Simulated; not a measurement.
# Lu2O6B2, PBE: a self-consistent calculation at fixed positions

Program: an electronic-structure code (development build), plane waves with its own PAW datasets. The cell matches entry 2300379 of the Crystallography Open Database, at 0.974 times its volume per atom.

## Input

Lengths are in Å, energies in eV and positions fractional. Keys for the starting density, mixing and convergence are left out.

```yaml
crystal:
  lattice:
    - [2.435855, 4.21902, 0.0]
    - [-2.435855, 4.21902, 0.0]
    - [-2.435855, 1.406337, 5.356076]
  atoms:
    - { symbol: Lu, position: [0.0, 0.0, 0.0] }
    - { symbol: Lu, position: [0.5, 0.0, 0.5] }
    - { symbol: O, position: [0.9713, 0.7787, 0.75] }
    - { symbol: O, position: [0.25, 0.2213, 0.75] }
    - { symbol: O, position: [0.5287, 0.5, 0.75] }
    - { symbol: O, position: [0.0287, 0.2213, 0.25] }
    - { symbol: O, position: [0.75, 0.7787, 0.25] }
    - { symbol: O, position: [0.4713, 0.5, 0.25] }
    - { symbol: B, position: [0.25, 0.5, 0.75] }
    - { symbol: B, position: [0.75, 0.5, 0.25] }
kpoints:
  mp_grid: { grid: [5, 5, 4], shift: [0.0, 0.5, 0.5] }
magnetization:
  spin_polarized: false
scf:
  occupations: { method: cold, width: 0.2042 }
  lower_state_search: "off"
hamiltonian:
  pseudopotentials: { kind: paw }
  xc: pbe
total_charge: 1
basis:
  ecutwfc: 420
```

## Result

- Free energy: -33205.7337 eV per cell, -3320.5734 eV per atom (its zero depends on the PAW datasets)
- Energy extrapolated to zero smearing: -33205.7410 eV per cell
- Valence electrons: 91
- k-points at the start of the run: 30
- Spin: not polarised

Electrons near each atom are the smooth valence density's integral over a sphere (radii in Å: Lu 1.40, O 0.95, B 1.15). The spheres may overlap, only waves up to 11 Å⁻¹ are summed, and the values aren't ionic charges.

| Atom | Electrons |
|---|---|
| Lu 1 | 22.97 |
| Lu 2 | 22.97 |
| O 3 | 5.88 |
| O 4 | 5.88 |
| O 5 | 5.88 |
| O 6 | 5.88 |
| O 7 | 5.88 |
| O 8 | 5.88 |
| B 9 | 5.55 |
| B 10 | 5.55 |

Long-wave Fourier components of the smooth valence density, as its integral over the cell times exp(-iG·r), in electrons:

| h k l | d, Å | Re | Im |
|---|---|---|---|
| 0 1 0 | 3.735 | 28.7 | 0.00 |
| 1 1 1 | 3.735 | 28.7 | 0.00 |
| 1 0 -1 | 3.735 | 28.7 | 0.00 |
| 1 1 -1 | 2.909 | 41.6 | 0.00 |
| 0 1 2 | 2.909 | 41.6 | 0.00 |
| 1 0 1 | 2.909 | 41.6 | 0.00 |
| 0 0 2 | 2.678 | 5.06 | 0.00 |
| 1 2 1 | 2.436 | 21.6 | 0.00 |
| 2 1 0 | 2.436 | 21.6 | 0.00 |
| 1 -1 -1 | 2.436 | 21.6 | 0.00 |
| 1 2 0 | 2.217 | -16.2 | 0.00 |
| 1 2 2 | 2.217 | 16.2 | 0.00 |
| 2 1 1 | 2.217 | -16.2 | 0.00 |
| 2 1 -1 | 2.217 | 16.2 | 0.00 |

This state isn't known to be the ground state.
